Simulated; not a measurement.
# Li2O3Pr, r2SCANh: a self-consistent calculation at fixed positions

Program: an electronic-structure code (development build), plane waves with its own PAW datasets. The cell matches entry 1530982 of the Crystallography Open Database, at 1.006 times its volume per atom.

## Input

Lengths are in Å, energies in eV and positions fractional. Keys for the starting density, mixing and convergence are left out.

```yaml
crystal:
  lattice:
    - [4.79620669, 2.23085206, 0.0]
    - [4.79620669, -2.23085206, 0.0]
    - [0.0, 0.0, -3.50123038]
  atoms:
    - { symbol: Li, position: [0.6595, 0.6595, 0.5] }
    - { symbol: Li, position: [0.3405, 0.3405, 0.5] }
    - { symbol: O, position: [0.5, 0.5, 0.0] }
    - { symbol: O, position: [0.8569, 0.8569, 0.5] }
    - { symbol: O, position: [0.1431, 0.1431, 0.5] }
    - { symbol: Pr, position: [0.0, 0.0, 0.0], spin: 2.0 }
kpoints:
  mp_grid: { grid: [3, 3, 3], shift: [0, 0, 0] }
magnetization:
  spin_polarized: true
scf:
  occupations: { method: fermi_dirac }
hamiltonian:
  pseudopotentials: { kind: paw }
  xc: r2scanh
basis:
  ecutwfc: 500
```

## Result

The hybrid ran on the mesh above. Its free energy and density were then corrected to a 5×5×5 mesh, by adding the change that an r2SCAN run showed between the two meshes.

- Free energy: -9071.8022 eV per cell, -1511.9670 eV per atom (its zero depends on the PAW datasets)
- Valence electrons: 37
- k-points at the start of the run: 8
- Spin: collinear
- Total spin moment of the cell: about 1.0 μB

Electrons near each atom are the smooth valence density's integral over a sphere (radii in Å: Li 1.40, O 0.95, Pr 1.40). The spheres may overlap, only waves up to 11 Å⁻¹ are summed, and the values aren't ionic charges. The spin moments are the program's own, from other spheres that don't overlap.

| Atom | Electrons | Spin moment, μB |
|---|---|---|
| Li 1 | 3.12 | 0.00 |
| Li 2 | 3.12 | 0.00 |
| O 3 | 5.70 | -0.07 |
| O 4 | 5.73 | -0.07 |
| O 5 | 5.73 | -0.07 |
| Pr 6 | 10.66 | 1.12 |

Long-wave Fourier components of the smooth valence density, as its integral over the cell times exp(-iG·r), in electrons:

| h k l | d, Å | Re | Im |
|---|---|---|---|
| 1 1 0 | 4.796 | 9.97 | 0.00 |
| 0 1 0 | 4.045 | 6.75 | 0.00 |
| 1 0 0 | 4.045 | 6.75 | 0.00 |
| 0 0 1 | 3.501 | -2.42 | 0.00 |
| 1 1 1 | 2.828 | 13.0 | 0.00 |
| 1 1 -1 | 2.828 | 13.0 | 0.00 |
| 0 1 1 | 2.647 | -2.98 | 0.00 |
| 0 1 -1 | 2.647 | -2.98 | 0.00 |
| 1 0 1 | 2.647 | -2.98 | 0.00 |
| 1 0 -1 | 2.647 | -2.98 | 0.00 |
| 1 2 0 | 2.599 | -3.71 | 0.00 |
| 2 1 0 | 2.599 | -3.71 | 0.00 |
| 2 2 0 | 2.398 | -1.43 | 0.00 |
| 1 -1 0 | 2.231 | 16.9 | 0.00 |

This state isn't known to be the ground state. A hybrid can settle in a wrong state on a partly filled d or f shell, so these values are doubtful.
